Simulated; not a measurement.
# Ta2Cu4Se8Rb2, r2SCAN: a self-consistent calculation at fixed positions

Program: an electronic-structure code (development build), plane waves with its own PAW datasets. The cell is a known structure type with other elements put in, then strained and with its atoms displaced. It was generated, and needn't be a real material.

## Input

Lengths are in Å, energies in eV and positions fractional. Keys for the starting density, mixing and convergence are left out.

```yaml
crystal:
  lattice:
    - [-7.362654, 0.178558, -0.170014]
    - [0.125937, 0.039307, 5.661423]
    - [-0.156475, 9.498221, 2.895925]
  atoms:
    - { symbol: Ta, position: [0.756079, 0.406906, 0.221206] }
    - { symbol: Ta, position: [0.273916, 0.628667, 0.775214] }
    - { symbol: Cu, position: [0.999774, 0.450465, 0.016127] }
    - { symbol: Cu, position: [0.494943, 0.501238, 0.008822] }
    - { symbol: Se, position: [0.730152, 0.784325, 0.965205] }
    - { symbol: Se, position: [0.255661, 0.748207, 0.980414] }
    - { symbol: Rb, position: [0.717379, 0.945117, 0.614198] }
    - { symbol: Rb, position: [0.242404, 0.569628, 0.364033] }
    - { symbol: Se, position: [0.794424, 0.547825, 0.424048] }
    - { symbol: Se, position: [0.249568, 0.959767, 0.591911] }
    - { symbol: Cu, position: [0.72138, 0.826252, 0.259291] }
    - { symbol: Cu, position: [0.285536, 0.115347, 0.803062] }
    - { symbol: Se, position: [0.00116, 0.11989, 0.225508] }
    - { symbol: Se, position: [0.996452, 0.383505, 0.743368] }
    - { symbol: Se, position: [0.494441, 0.170465, 0.201404] }
    - { symbol: Se, position: [0.507226, 0.306672, 0.794001] }
kpoints:
  mp_grid: { grid: [3, 4, 2], shift: [0.5, 0.5, 0.0] }
magnetization:
  spin_polarized: false
scf:
  occupations: { method: fermi_dirac }
  lower_state_search: "off"
hamiltonian:
  pseudopotentials: { kind: paw }
  xc: r2scan
basis:
  ecutwfc: 500
```

## Result

- Free energy: -96802.8946 eV per cell, -6050.1809 eV per atom (its zero depends on the PAW datasets)
- Energy extrapolated to zero smearing: -96802.8932 eV per cell
- Valence electrons: 248
- k-points at the start of the run: 12
- Spin: not polarised

Electrons near each atom are the smooth valence density's integral over a sphere (radii in Å: Ta 1.40, Cu 1.40, Se 1.40, Rb 1.40). The spheres may overlap, only waves up to 11 Å⁻¹ are summed, and the values aren't ionic charges.

| Atom | Electrons |
|---|---|
| Ta 1 | 11.35 |
| Ta 2 | 11.55 |
| Cu 3 | 18.55 |
| Cu 4 | 19.05 |
| Se 5 | 15.01 |
| Se 6 | 15.45 |
| Rb 7 | 7.48 |
| Rb 8 | 7.48 |
| Se 9 | 15.55 |
| Se 10 | 15.37 |
| Cu 11 | 19.01 |
| Cu 12 | 19.46 |
| Se 13 | 15.16 |
| Se 14 | 15.04 |
| Se 15 | 15.34 |
| Se 16 | 15.74 |

Long-wave Fourier components of the smooth valence density, as the integral over the cell of the density times exp(-iG·r), in electrons:

| h k l | d, Å | Re | Im |
|---|---|---|---|
| 0 0 1 | 9.470 | 48.5 | 2.32 |
| 1 0 0 | 7.351 | -7.84 | -0.70 |
| 1 0 1 | 5.946 | 42.8 | -14.6 |
| 1 0 -1 | 5.677 | -67.8 | -1.26 |
| 0 1 1 | 5.443 | -17.7 | -1.36 |
| 0 1 0 | 5.397 | -23.6 | -3.54 |
| 0 0 2 | 4.735 | -25.0 | 8.53 |
| 1 -1 0 | 4.475 | 3.05 | -15.6 |
| 1 -1 -1 | 4.439 | -6.22 | 27.1 |
| 1 1 1 | 4.312 | 7.76 | 9.94 |
| 0 1 2 | 4.246 | -47.2 | 27.2 |
| 1 1 0 | 4.236 | -22.6 | -18.9 |
| 0 1 -1 | 4.181 | -35.8 | 0.00 |
| 1 0 2 | 4.070 | 2.78 | -6.96 |

This state isn't known to be the ground state.
